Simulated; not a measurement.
# Yb8Ge8Mn8, BLYP: a self-consistent calculation at fixed positions

Program: an electronic-structure code (development build), plane waves with its own PAW datasets. The cell is disordered. It was generated, and needn't be a real material.

## Input

Lengths are in Å, energies in eV and positions fractional. Keys for the starting density, mixing and convergence are left out.

```yaml
crystal:
  lattice:
    - [8.406878, -0.099858, -1.588973]
    - [-0.831121, 6.43639, 0.055925]
    - [1.884411, -0.179674, 8.593292]
  atoms:
    - { symbol: Yb, position: [0.622387, 0.147996, 0.416404] }
    - { symbol: Yb, position: [0.112834, 0.863994, 0.100813] }
    - { symbol: Yb, position: [0.726156, 0.733258, 0.684436] }
    - { symbol: Yb, position: [0.115576, 0.343952, 0.654771] }
    - { symbol: Yb, position: [0.750536, 0.23418, 0.750158] }
    - { symbol: Yb, position: [0.652252, 0.446284, 0.058445] }
    - { symbol: Yb, position: [0.364199, 0.74858, 0.324833] }
    - { symbol: Yb, position: [0.298686, 0.310994, 0.16537] }
    - { symbol: Ge, position: [0.030603, 0.815698, 0.577693] }
    - { symbol: Ge, position: [0.477252, 0.961151, 0.697837] }
    - { symbol: Ge, position: [0.054751, 0.554441, 0.308113] }
    - { symbol: Ge, position: [0.225076, 0.774069, 0.751956] }
    - { symbol: Ge, position: [0.866179, 0.454383, 0.499549] }
    - { symbol: Ge, position: [0.664815, 0.820382, 0.216034] }
    - { symbol: Ge, position: [0.742205, 0.920216, 0.970274] }
    - { symbol: Ge, position: [0.005415, 0.37612, 0.070267] }
    - { symbol: Mn, position: [0.903468, 0.936341, 0.355182] }
    - { symbol: Mn, position: [0.415267, 0.575383, 0.605633] }
    - { symbol: Mn, position: [0.36481, 0.537496, 0.894315] }
    - { symbol: Mn, position: [0.191489, 0.07019, 0.417197] }
    - { symbol: Mn, position: [0.993615, 0.997056, 0.827703] }
    - { symbol: Mn, position: [0.478369, 0.987248, 0.064395] }
    - { symbol: Mn, position: [0.965605, 0.601991, 0.861143] }
    - { symbol: Mn, position: [0.290996, 0.133336, 0.862101] }
kpoints:
  mp_grid: { grid: [2, 3, 2], shift: [0.5, 0.5, 0.0] }
magnetization:
  spin_polarized: false
scf:
  occupations: { method: fermi_dirac }
  lower_state_search: "off"
hamiltonian:
  pseudopotentials: { kind: paw }
  xc: blyp
basis:
  ecutwfc: 420
```

## Result

- Free energy: -176224.0515 eV per cell, -7342.6688 eV per atom (its zero depends on the PAW datasets)
- Energy extrapolated to zero smearing: -176223.2219 eV per cell
- Valence electrons: 424
- k-points at the start of the run: 6
- Spin: not polarised

Electrons near each atom are the smooth valence density's integral over a sphere (radii in Å: Yb 1.40, Ge 1.40, Mn 1.40). The spheres may overlap, only waves up to 11 Å⁻¹ are summed, and the values aren't ionic charges.

| Atom | Electrons |
|---|---|
| Yb 1 | 22.14 |
| Yb 2 | 22.22 |
| Yb 3 | 22.32 |
| Yb 4 | 22.25 |
| Yb 5 | 22.28 |
| Yb 6 | 22.14 |
| Yb 7 | 22.27 |
| Yb 8 | 22.28 |
| Ge 9 | 13.31 |
| Ge 10 | 13.18 |
| Ge 11 | 13.19 |
| Ge 12 | 13.44 |
| Ge 13 | 13.23 |
| Ge 14 | 13.34 |
| Ge 15 | 13.19 |
| Ge 16 | 13.02 |
| Mn 17 | 14.39 |
| Mn 18 | 14.43 |
| Mn 19 | 14.31 |
| Mn 20 | 14.42 |
| Mn 21 | 14.71 |
| Mn 22 | 14.43 |
| Mn 23 | 14.59 |
| Mn 24 | 14.54 |

Long-wave Fourier components of the smooth valence density, as its integral over the cell times exp(-iG·r), in electrons:

| h k l | d, Å | Re | Im |
|---|---|---|---|
| 0 0 1 | 8.790 | 10.4 | 21.0 |
| 1 0 0 | 8.471 | 14.4 | -12.3 |
| 0 1 0 | 6.423 | 14.1 | 20.3 |
| 1 0 1 | 6.174 | -28.0 | 10.8 |
| 1 0 -1 | 6.027 | 10.9 | -24.4 |
| 1 -1 0 | 5.496 | -12.2 | -0.83 |
| 0 1 -1 | 5.276 | -7.99 | 2.65 |
| 0 1 1 | 5.100 | -0.97 | -15.0 |
| 1 1 0 | 4.809 | -7.50 | 9.39 |
| 1 -1 1 | 4.760 | 13.2 | -18.2 |
| 1 -1 -1 | 4.567 | 29.6 | -20.4 |
| 0 0 2 | 4.395 | -28.2 | -17.9 |
| 1 1 -1 | 4.242 | -12.3 | -0.27 |
| 2 0 0 | 4.235 | -20.0 | -21.7 |

This state isn't known to be the ground state.
